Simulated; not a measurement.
# Li2TaI6, a composed functional: a self-consistent calculation at fixed positions

Program: an electronic-structure code (development build), plane waves with its own PAW datasets. The cell is disordered. It was generated, and needn't be a real material.

## Input

Lengths are in Å, energies in eV and positions fractional. Keys for the starting density, mixing and convergence are left out.

```yaml
crystal:
  lattice:
    - [6.556938, 0.751482, 0.124945]
    - [-0.43594, 6.650779, 0.449405]
    - [-0.446233, 0.234161, 7.00547]
  atoms:
    - { symbol: Li, position: [0.404525, 0.304007, 0.778359] }
    - { symbol: Li, position: [0.195288, 0.213816, 0.392449] }
    - { symbol: Ta, position: [0.455596, 0.800395, 0.627598] }
    - { symbol: I, position: [0.967443, 0.59012, 0.554077] }
    - { symbol: I, position: [0.986084, 0.46861, 0.018728] }
    - { symbol: I, position: [0.529754, 0.516211, 0.244061] }
    - { symbol: I, position: [0.83467, 0.058864, 0.84219] }
    - { symbol: I, position: [0.276226, 0.929852, 0.061305] }
    - { symbol: I, position: [0.75323, 0.064045, 0.298541] }
kpoints:
  mp_grid: { grid: [3, 3, 3], shift: [0.0, 0.0, 0.0] }
magnetization:
  spin_polarized: false
scf:
  occupations: { method: fermi_dirac }
  lower_state_search: "off"
hamiltonian:
  pseudopotentials: { kind: paw }
  xc:
    exchange: { pbe: { weight: 1.0, kappa: 0.681, mu: 0.1843 } }
    correlation: pbe
basis:
  ecutwfc: 420
```

## Result

- Free energy: -55151.2248 eV per cell, -6127.9139 eV per atom (its zero depends on the PAW datasets)
- Energy extrapolated to zero smearing: -55151.0431 eV per cell
- Valence electrons: 121
- k-points at the start of the run: 14
- Spin: not polarised

Electrons near each atom are the smooth valence density's integral over a sphere (radii in Å: Li 1.40, Ta 1.40, I 1.40). The spheres may overlap, only waves up to 11 Å⁻¹ are summed, and the values aren't ionic charges.

| Atom | Electrons |
|---|---|
| Li 1 | 2.26 |
| Li 2 | 2.31 |
| Ta 3 | 10.53 |
| I 4 | 14.96 |
| I 5 | 15.03 |
| I 6 | 14.98 |
| I 7 | 14.98 |
| I 8 | 15.00 |
| I 9 | 14.97 |

Long-wave Fourier components of the smooth valence density, as its integral over the cell times exp(-iG·r), in electrons:

| h k l | d, Å | Re | Im |
|---|---|---|---|
| 0 0 1 | 6.978 | 9.99 | -10.6 |
| 0 1 0 | 6.634 | 2.18 | 7.30 |
| 1 0 0 | 6.586 | 8.81 | 13.6 |
| 0 1 1 | 5.086 | 3.10 | -3.73 |
| 1 0 -1 | 4.903 | 5.98 | -22.0 |
| 1 1 0 | 4.806 | 4.24 | -3.56 |
| 1 0 1 | 4.683 | 8.91 | 5.44 |
| 0 1 -1 | 4.571 | 14.5 | -16.1 |
| 1 -1 0 | 4.552 | -21.2 | 12.1 |
| 1 1 1 | 4.042 | 5.72 | -22.9 |
| 1 -1 -1 | 4.010 | -0.74 | 6.23 |
| 1 1 -1 | 3.880 | 9.74 | 0.96 |
| 1 -1 1 | 3.642 | -9.58 | -9.43 |
| 0 0 2 | 3.489 | 1.32 | -6.58 |

This state isn't known to be the ground state.
